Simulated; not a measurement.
# Li2SnCu, LDA: a self-consistent calculation at fixed positions

Program: an electronic-structure code (development build), plane waves with its own PAW datasets. The cell matches entry 1525056 of the Crystallography Open Database, at 0.998 times its volume per atom.

## Input

Lengths are in Å, energies in eV and positions fractional. Keys for the starting density, mixing and convergence are left out.

```yaml
crystal:
  lattice:
    - [0.0, 3.138972, 3.138972]
    - [3.138972, 0.0, 3.138972]
    - [3.138972, 3.138972, 0.0]
  atoms:
    - { symbol: Li, position: [0.5, 0.5, 0.5] }
    - { symbol: Sn, position: [0.0, 0.0, 0.0] }
    - { symbol: Cu, position: [0.75, 0.75, 0.75] }
    - { symbol: Li, position: [0.25, 0.25, 0.25] }
kpoints:
  mp_grid: { grid: [5, 5, 5], shift: [0.0, 0.0, 0.0] }
magnetization:
  spin_polarized: false
scf:
  occupations: { method: fermi_dirac, width: 0.0894 }
  lower_state_search: "off"
hamiltonian:
  pseudopotentials: { kind: paw }
  xc: lda
basis:
  ecutwfc: 420
```

## Result

- Free energy: -12840.0237 eV per cell, -3210.0059 eV per atom (its zero depends on the PAW datasets)
- Energy extrapolated to zero smearing: -12840.0070 eV per cell
- Valence electrons: 39
- k-points at the start of the run: 10
- Spin: not polarised

Electrons near each atom are the smooth valence density's integral over a sphere (radii in Å: Li 1.40, Sn 1.40, Cu 1.40). The spheres may overlap, only waves up to 11 Å⁻¹ are summed, and the values aren't ionic charges.

| Atom | Electrons |
|---|---|
| Li 1 | 2.78 |
| Sn 2 | 12.41 |
| Cu 3 | 18.56 |
| Li 4 | 2.97 |

Long-wave Fourier components of the smooth valence density, as its integral over the cell times exp(-iG·r), in electrons:

| h k l | d, Å | Re | Im |
|---|---|---|---|
| 0 0 1 | 3.625 | 7.40 | 13.7 |
| 0 1 0 | 3.625 | 7.40 | 13.7 |
| 1 0 0 | 3.625 | 7.40 | 13.7 |
| 1 1 1 | 3.625 | 7.40 | -13.7 |
| 0 1 1 | 3.139 | -6.38 | 0.00 |
| 1 0 1 | 3.139 | -6.38 | 0.00 |
| 1 1 0 | 3.139 | -6.38 | 0.00 |
| 0 1 -1 | 2.220 | 21.3 | 0.00 |
| 1 0 -1 | 2.220 | 21.3 | 0.00 |
| 1 1 2 | 2.220 | 21.3 | 0.00 |
| 1 2 1 | 2.220 | 21.3 | 0.00 |
| 1 -1 0 | 2.220 | 21.3 | 0.00 |
| 2 1 1 | 2.220 | 21.3 | 0.00 |
| 0 1 2 | 1.893 | 3.35 | -9.38 |

This state isn't known to be the ground state.
